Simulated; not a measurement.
# SiFe2V, a composed functional: a self-consistent calculation at fixed positions

Program: an electronic-structure code (development build), plane waves with its own PAW datasets. The cell matches entry 1539793 of the Crystallography Open Database, at 0.976 times its volume per atom.

## Input

Lengths are in Å, energies in eV and positions fractional. Keys for the starting density, mixing and convergence are left out.

```yaml
crystal:
  lattice:
    - [0.0, 2.79264627, 2.79264627]
    - [2.79264627, 0.0, 2.79264627]
    - [2.79264627, 2.79264627, 0.0]
  atoms:
    - { symbol: Si, position: [0.5, 0.5, 0.5] }
    - { symbol: Fe, position: [0.25, 0.25, 0.25] }
    - { symbol: Fe, position: [0.75, 0.75, 0.75] }
    - { symbol: V, position: [0.0, 0.0, 0.0] }
kpoints:
  mp_grid: { grid: [6, 6, 6], shift: [0.0, 0.0, 0.0] }
magnetization:
  spin_polarized: false
scf:
  occupations: { method: fermi_dirac }
  lower_state_search: "off"
hamiltonian:
  pseudopotentials: { kind: paw }
  xc:
    exchange: { pbe: { weight: 1.0, kappa: 1.231, mu: 0.1392 } }
    correlation: lda
basis:
  ecutwfc: 420
```

## Result

- Free energy: -12509.8894 eV per cell, -3127.4723 eV per atom (its zero depends on the PAW datasets)
- Energy extrapolated to zero smearing: -12509.8017 eV per cell
- Valence electrons: 49
- k-points at the start of the run: 16
- Spin: not polarised

Electrons near each atom are the smooth valence density's integral over a sphere (radii in Å: Si 1.40, Fe 1.40, V 1.40). The spheres may overlap, only waves up to 11 Å⁻¹ are summed, and the values aren't ionic charges.

| Atom | Electrons |
|---|---|
| Si 1 | 4.05 |
| Fe 2 | 16.45 |
| Fe 3 | 16.45 |
| V 4 | 12.84 |

Long-wave Fourier components of the smooth valence density, as its integral over the cell times exp(-iG·r), in electrons:

| h k l | d, Å | Re | Im |
|---|---|---|---|
| 0 0 1 | 3.225 | 7.48 | 0.00 |
| 0 1 0 | 3.225 | 7.48 | 0.00 |
| 1 0 0 | 3.225 | 7.48 | 0.00 |
| 1 1 1 | 3.225 | 7.48 | 0.00 |
| 0 1 1 | 2.793 | -13.3 | 0.00 |
| 1 0 1 | 2.793 | -13.3 | 0.00 |
| 1 1 0 | 2.793 | -13.3 | 0.00 |
| 0 1 -1 | 1.975 | 22.2 | 0.00 |
| 1 0 -1 | 1.975 | 22.2 | 0.00 |
| 1 1 2 | 1.975 | 22.2 | 0.00 |
| 1 2 1 | 1.975 | 22.2 | 0.00 |
| 1 -1 0 | 1.975 | 22.2 | 0.00 |
| 2 1 1 | 1.975 | 22.2 | 0.00 |
| 0 1 2 | 1.684 | 4.67 | 0.00 |

This state isn't known to be the ground state.
